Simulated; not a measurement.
# GeSn3Fe2, a composed functional +U: a self-consistent calculation at fixed positions

Program: an electronic-structure code (development build), plane waves with its own PAW datasets. The cell is a crystal's, with a point defect. It was generated, and needn't be a real material.

## Input

Lengths are in Å, energies in eV and positions fractional. Keys for the starting density, mixing and convergence are left out.

```yaml
crystal:
  lattice:
    - [0.003581, 0.004294, 5.333664]
    - [3.298001, -3.291465, 2.666394]
    - [3.306973, 3.304018, -2.661997]
  atoms:
    - { symbol: Ge, position: [0.658694, 0.501179, 0.82029] }
    - { symbol: Sn, position: [0.158646, 0.171019, 0.508953] }
    - { symbol: Sn, position: [0.35013, 0.502472, 0.189332] }
    - { symbol: Sn, position: [0.835269, 0.825991, 0.492066] }
    - { symbol: Fe, position: [0.257849, 0.015989, 0.0178] }
    - { symbol: Fe, position: [0.736313, 0.977931, 0.994667] }
kpoints:
  mp_grid: { grid: [4, 4, 4], shift: [0.0, 0.5, 0.0] }
magnetization:
  spin_polarized: false
scf:
  occupations: { method: fermi_dirac }
  lower_state_search: "off"
hamiltonian:
  pseudopotentials: { kind: paw }
  xc:
    exchange: { pbe: { weight: 1.0, kappa: 0.486, mu: 0.1036 } }
    correlation: pbe
  hubbard:
    projectors: all-electron-ortho-atomic
    sites: [{ species: Fe, l: d, u_eff: 6.46 }]
basis:
  ecutwfc: 420
```

## Result

- Free energy: -30851.9651 eV per cell, -5141.9942 eV per atom (its zero depends on the PAW datasets)
- Energy extrapolated to zero smearing: -30851.9318 eV per cell
- Valence electrons: 88
- k-points at the start of the run: 32
- Spin: not polarised

Electrons near each atom are the smooth valence density's integral over a sphere (radii in Å: Ge 1.40, Sn 1.40, Fe 1.40). The spheres may overlap, only waves up to 11 Å⁻¹ are summed, and the values aren't ionic charges.

| Atom | Electrons |
|---|---|
| Ge 1 | 12.70 |
| Sn 2 | 12.18 |
| Sn 3 | 12.22 |
| Sn 4 | 12.19 |
| Fe 5 | 15.62 |
| Fe 6 | 15.64 |

Eigenvalues of the Hubbard occupation matrices (for one spin):

- Fe 5 3d: 0.12 0.70 0.88 0.90 0.93
- Fe 6 3d: 0.12 0.71 0.87 0.90 0.93

Long-wave Fourier components of the smooth valence density, as its integral over the cell times exp(-iG·r), in electrons:

| h k l | d, Å | Re | Im |
|---|---|---|---|
| 0 0 1 | 4.678 | 14.9 | -0.48 |
| 0 1 0 | 4.660 | 15.0 | 0.88 |
| 1 1 0 | 4.152 | -3.13 | -1.79 |
| 1 0 0 | 4.152 | -3.17 | 1.35 |
| 1 0 -1 | 4.147 | -0.16 | 0.65 |
| 1 1 -1 | 4.145 | -4.99 | -0.71 |
| 0 1 1 | 3.303 | 8.86 | -1.47 |
| 0 1 -1 | 3.300 | 7.46 | 2.41 |
| 2 1 -1 | 2.667 | 9.75 | -1.79 |
| 1 1 1 | 2.589 | 17.9 | -0.53 |
| 1 0 1 | 2.588 | -25.2 | 0.50 |
| 1 0 -2 | 2.585 | 25.9 | 0.63 |
| 1 1 -2 | 2.584 | -22.3 | -0.37 |
| 1 2 0 | 2.581 | -29.4 | 1.03 |

This state isn't known to be the ground state.
